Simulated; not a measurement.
# Bi4Fe4O12, PBE +U: a self-consistent calculation at fixed positions

Program: an electronic-structure code (development build), plane waves with its own PAW datasets. The cell matches entry 1001090 of the Crystallography Open Database, at 0.988 times its volume per atom.

## Input

Lengths are in Å, energies in eV and positions fractional. Keys for the starting density, mixing and convergence are left out.

```yaml
crystal:
  lattice:
    - [5.56591442, 3.21347984, 9.20878131]
    - [-2.78295721, 1.60673992, 4.60439065]
    - [0.0, -3.21347984, 4.60439065]
  atoms:
    - { symbol: Bi, position: [0.0, 0.0, 0.0] }
    - { symbol: Bi, position: [0.5, 0.0, 0.0] }
    - { symbol: Bi, position: [0.25, 0.5, 0.5] }
    - { symbol: Bi, position: [0.75, 0.5, 0.5] }
    - { symbol: Fe, position: [0.1106, 0.2212, 0.2212] }
    - { symbol: Fe, position: [0.6106, 0.2212, 0.2212] }
    - { symbol: Fe, position: [0.3606, 0.7212, 0.7212] }
    - { symbol: Fe, position: [0.8606, 0.7212, 0.7212] }
    - { symbol: O, position: [0.19865, 0.5233, 0.9423] }
    - { symbol: O, position: [0.69865, 0.5233, 0.9423] }
    - { symbol: O, position: [0.47115, 0.3973, 0.5233] }
    - { symbol: O, position: [0.97115, 0.3973, 0.5233] }
    - { symbol: O, position: [0.26165, 0.9423, 0.3973] }
    - { symbol: O, position: [0.76165, 0.9423, 0.3973] }
    - { symbol: O, position: [0.22115, 0.0233, 0.8973] }
    - { symbol: O, position: [0.72115, 0.0233, 0.8973] }
    - { symbol: O, position: [0.01165, 0.8973, 0.4423] }
    - { symbol: O, position: [0.51165, 0.8973, 0.4423] }
    - { symbol: O, position: [0.44865, 0.4423, 0.0233] }
    - { symbol: O, position: [0.94865, 0.4423, 0.0233] }
kpoints:
  mp_grid: { grid: [2, 4, 4], shift: [0.5, 0.0, 0.0] }
magnetization:
  spin_polarized: true
scf:
  occupations: { method: cold, width: 0.0771 }
hamiltonian:
  pseudopotentials: { kind: paw }
  xc: pbe
  hubbard:
    projectors: all-electron-ortho-atomic
    sites: [{ species: Fe, l: d, u: 6.58, j: 0.89 }]
basis:
  ecutwfc: 420
```

## Result

- Free energy: -74302.6999 eV per cell, -3715.1350 eV per atom (its zero depends on the PAW datasets)
- Energy extrapolated to zero smearing: -74302.6999 eV per cell
- Valence electrons: 196
- k-points at the start of the run: 16 (the crystal's symmetry wasn't imposed)
- Spin: collinear
- Total spin moment of the cell: about 0.0 μB

Electrons near each atom are the smooth valence density's integral over a sphere (radii in Å: Bi 1.40, Fe 1.40, O 0.95). The spheres may overlap, only waves up to 11 Å⁻¹ are summed, and the values aren't ionic charges. The spin moments are the program's own, from other spheres that don't overlap.

| Atom | Electrons | Spin moment, μB |
|---|---|---|
| Bi 1 | 12.63 | 0.00 |
| Bi 2 | 12.63 | 0.00 |
| Bi 3 | 12.63 | 0.00 |
| Bi 4 | 12.63 | 0.00 |
| Fe 5 | 15.90 | 3.83 |
| Fe 6 | 15.90 | 3.83 |
| Fe 7 | 15.90 | -3.83 |
| Fe 8 | 15.90 | -3.83 |
| O 9 | 5.70 | 0.04 |
| O 10 | 5.70 | 0.04 |
| O 11 | 5.70 | 0.04 |
| O 12 | 5.70 | 0.04 |
| O 13 | 5.70 | 0.04 |
| O 14 | 5.70 | 0.04 |
| O 15 | 5.70 | -0.04 |
| O 16 | 5.70 | -0.04 |
| O 17 | 5.70 | -0.04 |
| O 18 | 5.70 | -0.04 |
| O 19 | 5.70 | -0.04 |
| O 20 | 5.70 | -0.04 |

Long-wave Fourier components of the smooth valence density, as its integral over the cell times exp(-iG·r), in electrons:

| h k l | d, Å | Re | Im |
|---|---|---|---|
| 2 0 1 | 3.953 | -20.7 | -29.8 |
| 0 1 1 | 3.953 | -20.7 | -29.8 |
| 2 1 0 | 3.953 | -20.7 | -29.8 |
| 4 1 1 | 2.807 | 53.1 | 16.4 |
| 2 2 1 | 2.807 | 53.1 | 16.4 |
| 2 1 2 | 2.807 | 53.1 | 16.4 |
| 2 -1 0 | 2.783 | 52.2 | 0.00 |
| 0 1 -1 | 2.783 | 52.2 | 0.00 |
| 2 0 -1 | 2.783 | 52.2 | 0.00 |
| 4 0 1 | 2.382 | -16.9 | 14.4 |
| 0 2 1 | 2.382 | 16.9 | -14.4 |
| 4 1 0 | 2.382 | 16.9 | -14.4 |
| 2 2 0 | 2.382 | -16.9 | 14.4 |
| 2 0 2 | 2.382 | 16.9 | -14.4 |

This state isn't known to be the ground state.
